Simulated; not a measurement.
# Rh6As4Yb, PBE: a self-consistent calculation at fixed positions

Program: an electronic-structure code (development build), plane waves with its own PAW datasets. The cell matches entry 1522257 of the Crystallography Open Database, at 1.046 times its volume per atom.

## Input

Lengths are in Å, energies in eV and positions fractional. Keys for the starting density, mixing and convergence are left out.

```yaml
crystal:
  lattice:
    - [7.313768, 0.0, 0.0]
    - [-3.656884, 6.33391, 0.0]
    - [0.0, 0.0, 3.810142]
  atoms:
    - { symbol: Rh, position: [0.1996, 0.8004, 0.5] }
    - { symbol: Rh, position: [0.6008, 0.8004, 0.5] }
    - { symbol: Rh, position: [0.1996, 0.3992, 0.5] }
    - { symbol: As, position: [0.8119, 0.1881, 0.5] }
    - { symbol: As, position: [0.3762, 0.1881, 0.5] }
    - { symbol: As, position: [0.8119, 0.6238, 0.5] }
    - { symbol: As, position: [0.3333, 0.6667, 0.0] }
    - { symbol: Yb, position: [0.0, 0.0, 0.0] }
    - { symbol: Rh, position: [0.5345, 0.4655, 0.0] }
    - { symbol: Rh, position: [0.931, 0.4655, 0.0] }
    - { symbol: Rh, position: [0.5345, 0.069, 0.0] }
kpoints:
  mp_grid: { grid: [3, 3, 5], shift: [0.0, 0.0, 0.5] }
magnetization:
  spin_polarized: false
scf:
  occupations: { method: fermi_dirac }
  lower_state_search: "off"
hamiltonian:
  pseudopotentials: { kind: paw }
  xc: pbe
basis:
  ecutwfc: 420
```

## Result

- Free energy: -71644.1725 eV per cell, -6513.1066 eV per atom (its zero depends on the PAW datasets)
- Energy extrapolated to zero smearing: -71644.0209 eV per cell
- Valence electrons: 186
- k-points at the start of the run: 12
- Spin: not polarised

Electrons near each atom are the smooth valence density's integral over a sphere (radii in Å: Rh 1.40, As 1.40, Yb 1.40). The spheres may overlap, only waves up to 11 Å⁻¹ are summed, and the values aren't ionic charges.

| Atom | Electrons |
|---|---|
| Rh 1 | 16.43 |
| Rh 2 | 16.43 |
| Rh 3 | 16.43 |
| As 4 | 14.36 |
| As 5 | 14.37 |
| As 6 | 14.37 |
| As 7 | 14.54 |
| Yb 8 | 22.06 |
| Rh 9 | 16.34 |
| Rh 10 | 16.34 |
| Rh 11 | 16.34 |

Long-wave Fourier components of the smooth valence density, as its integral over the cell times exp(-iG·r), in electrons:

| h k l | d, Å | Re | Im |
|---|---|---|---|
| 0 1 0 | 6.334 | -3.16 | 3.14 |
| 1 0 0 | 6.334 | -3.16 | -3.14 |
| 1 -1 0 | 6.334 | -3.17 | 3.14 |
| 0 0 1 | 3.810 | -4.41 | 0.00 |
| 1 1 0 | 3.657 | 4.92 | 0.00 |
| 1 -2 0 | 3.657 | 4.92 | 0.01 |
| 2 -1 0 | 3.657 | 4.92 | 0.01 |
| 0 1 1 | 3.265 | 1.51 | -3.46 |
| 0 1 -1 | 3.265 | 1.51 | -3.46 |
| 1 0 1 | 3.265 | 1.51 | 3.46 |
| 1 0 -1 | 3.265 | 1.51 | 3.46 |
| 1 -1 1 | 3.265 | 1.50 | -3.47 |
| 1 -1 -1 | 3.265 | 1.50 | -3.47 |
| 0 2 0 | 3.167 | 9.97 | -8.96 |

This state isn't known to be the ground state.
